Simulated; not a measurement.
# Na5As2S6, PBE: a self-consistent calculation at fixed positions

Program: an electronic-structure code (development build), plane waves with its own PAW datasets. The cell is a crystal's, with a point defect. It was generated, and needn't be a real material.

## Input

Lengths are in Å, energies in eV and positions fractional. Keys for the starting density, mixing and convergence are left out.

```yaml
crystal:
  lattice:
    - [5.347694, 3.015785, 2.934881]
    - [-5.372094, 3.126661, 2.861505]
    - [0.083821, -6.142581, 2.898327]
  atoms:
    - { symbol: Na, position: [0.457401, 0.265085, 0.921149] }
    - { symbol: Na, position: [0.931031, 0.472452, 0.269216] }
    - { symbol: Na, position: [0.262373, 0.923078, 0.46609] }
    - { symbol: Na, position: [0.765491, 0.961176, 0.420362] }
    - { symbol: Na, position: [0.962904, 0.419615, 0.765148] }
    - { symbol: As, position: [0.000771, 0.001222, 0.993347] }
    - { symbol: As, position: [0.490155, 0.496045, 0.496806] }
    - { symbol: S, position: [0.590512, 0.254549, 0.276519] }
    - { symbol: S, position: [0.279378, 0.590541, 0.256816] }
    - { symbol: S, position: [0.259933, 0.282035, 0.591195] }
    - { symbol: S, position: [0.790366, 0.75512, 0.083911] }
    - { symbol: S, position: [0.756579, 0.087868, 0.776166] }
    - { symbol: S, position: [0.087844, 0.784683, 0.753834] }
kpoints:
  mp_grid: { grid: [3, 3, 3], shift: [0.0, 0.0, 0.0] }
magnetization:
  spin_polarized: true
scf:
  occupations: { method: cold, width: 0.0268 }
hamiltonian:
  pseudopotentials: { kind: paw }
  xc: pbe
total_charge: 1
basis:
  ecutwfc: 420
```

## Result

- Free energy: -22567.0040 eV per cell, -1735.9234 eV per atom (its zero depends on the PAW datasets)
- Energy extrapolated to zero smearing: -22567.0043 eV per cell
- Valence electrons: 110
- k-points at the start of the run: 14
- Spin: collinear
- Total spin moment of the cell: about 1.1 μB

Electrons near each atom are the smooth valence density's integral over a sphere (radii in Å: Na 1.40, As 1.40, S 1.32). The spheres may overlap, only waves up to 11 Å⁻¹ are summed, and the values aren't ionic charges. The spin moments are the program's own, from other spheres that don't overlap.

| Atom | Electrons | Spin moment, μB |
|---|---|---|
| Na 1 | 8.48 | 0.00 |
| Na 2 | 8.52 | 0.00 |
| Na 3 | 8.52 | 0.00 |
| Na 4 | 8.49 | 0.00 |
| Na 5 | 8.48 | 0.00 |
| As 6 | 14.16 | 0.02 |
| As 7 | 14.11 | 0.03 |
| S 8 | 5.32 | 0.07 |
| S 9 | 5.32 | 0.10 |
| S 10 | 5.41 | 0.06 |
| S 11 | 5.26 | 0.13 |
| S 12 | 5.34 | 0.08 |
| S 13 | 5.30 | 0.12 |

Long-wave Fourier components of the smooth valence density, as its integral over the cell times exp(-iG·r), in electrons:

| h k l | d, Å | Re | Im |
|---|---|---|---|
| 1 0 0 | 6.351 | 7.87 | 2.22 |
| 0 1 0 | 6.329 | -0.64 | -8.07 |
| 0 0 1 | 6.322 | -8.11 | -1.23 |
| 0 1 -1 | 5.377 | 5.00 | -8.43 |
| 1 -1 0 | 5.359 | 12.8 | -6.37 |
| 1 0 -1 | 5.282 | 15.6 | 2.14 |
| 1 -1 1 | 4.138 | 5.51 | -4.73 |
| 1 1 -1 | 4.071 | -2.33 | 5.49 |
| 1 -1 -1 | 4.040 | 2.90 | -7.95 |
| 1 0 1 | 3.960 | 22.8 | 10.4 |
| 1 1 0 | 3.932 | 14.1 | 13.2 |
| 0 1 1 | 3.911 | 19.1 | -1.45 |
| 0 2 -1 | 3.260 | -12.2 | 0.46 |
| 0 1 -2 | 3.257 | 15.6 | -2.10 |

This state isn't known to be the ground state.
